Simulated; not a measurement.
# SnNbRhZn2S2Ca, PBE: a self-consistent calculation at fixed positions

Program: an electronic-structure code (development build), plane waves with its own PAW datasets. The cell is a stack of two films. It was generated, and needn't be a real material.

## Input

Lengths are in Å, energies in eV and positions fractional. Keys for the starting density, mixing and convergence are left out.

```yaml
crystal:
  lattice:
    - [4.163685, -0.016004, 0.026585]
    - [2.095702, -3.598627, -0.018731]
    - [0.067696, 0.094161, 10.639506]
  atoms:
    - { symbol: Sn, position: [0.519439, 0.670069, 0.172556] }
    - { symbol: Nb, position: [0.160096, 0.364633, 0.092359] }
    - { symbol: Rh, position: [0.837842, 0.035392, 0.257568] }
    - { symbol: Zn, position: [0.112311, 0.451034, 0.463907] }
    - { symbol: Zn, position: [0.466822, 0.768489, 0.913097] }
    - { symbol: S, position: [0.131175, 0.462383, 0.839658] }
    - { symbol: S, position: [0.448049, 0.796219, 0.522411] }
    - { symbol: Ca, position: [0.740165, 0.133641, 0.687778] }
kpoints:
  mp_grid: { grid: [5, 5, 2], shift: [0.0, 0.5, 0.0] }
magnetization:
  spin_polarized: false
scf:
  occupations: { method: cold, width: 0.0388 }
  lower_state_search: "off"
hamiltonian:
  pseudopotentials: { kind: paw }
  xc: pbe
basis:
  ecutwfc: 420
```

## Result

- Free energy: -27239.3700 eV per cell, -3404.9213 eV per atom (its zero depends on the PAW datasets)
- Energy extrapolated to zero smearing: -27239.3705 eV per cell
- Valence electrons: 90
- k-points at the start of the run: 26
- Spin: not polarised

Electrons near each atom are the smooth valence density's integral over a sphere (radii in Å: Sn 1.40, Nb 1.40, Rh 1.40, Zn 1.40, S 1.32, Ca 1.40). The spheres may overlap, only waves up to 11 Å⁻¹ are summed, and the values aren't ionic charges.

| Atom | Electrons |
|---|---|
| Sn 1 | 12.96 |
| Nb 2 | 11.52 |
| Rh 3 | 16.32 |
| Zn 4 | 11.10 |
| Zn 5 | 11.28 |
| S 6 | 5.41 |
| S 7 | 5.34 |
| Ca 8 | 8.46 |

Long-wave Fourier components of the smooth valence density, as its integral over the cell times exp(-iG·r), in electrons:

| h k l | d, Å | Re | Im |
|---|---|---|---|
| 0 0 1 | 10.638 | 8.19 | -17.3 |
| 0 0 2 | 5.319 | -5.81 | -6.45 |
| 1 1 0 | 3.614 | -1.78 | -1.27 |
| 0 1 0 | 3.590 | -3.55 | 3.53 |
| 1 0 0 | 3.589 | -1.91 | -0.31 |
| 0 0 3 | 3.546 | -17.1 | 7.76 |
| 1 1 1 | 3.424 | 2.43 | -14.9 |
| 1 0 1 | 3.422 | -7.30 | -9.52 |
| 0 1 -1 | 3.420 | -2.05 | 8.60 |
| 1 1 -1 | 3.420 | -1.56 | -8.92 |
| 0 1 1 | 3.383 | -1.23 | 6.47 |
| 1 0 -1 | 3.381 | -14.4 | 1.85 |
| 1 0 2 | 3.003 | 3.53 | -19.5 |
| 0 1 -2 | 3.001 | -11.0 | 3.10 |

This state isn't known to be the ground state.
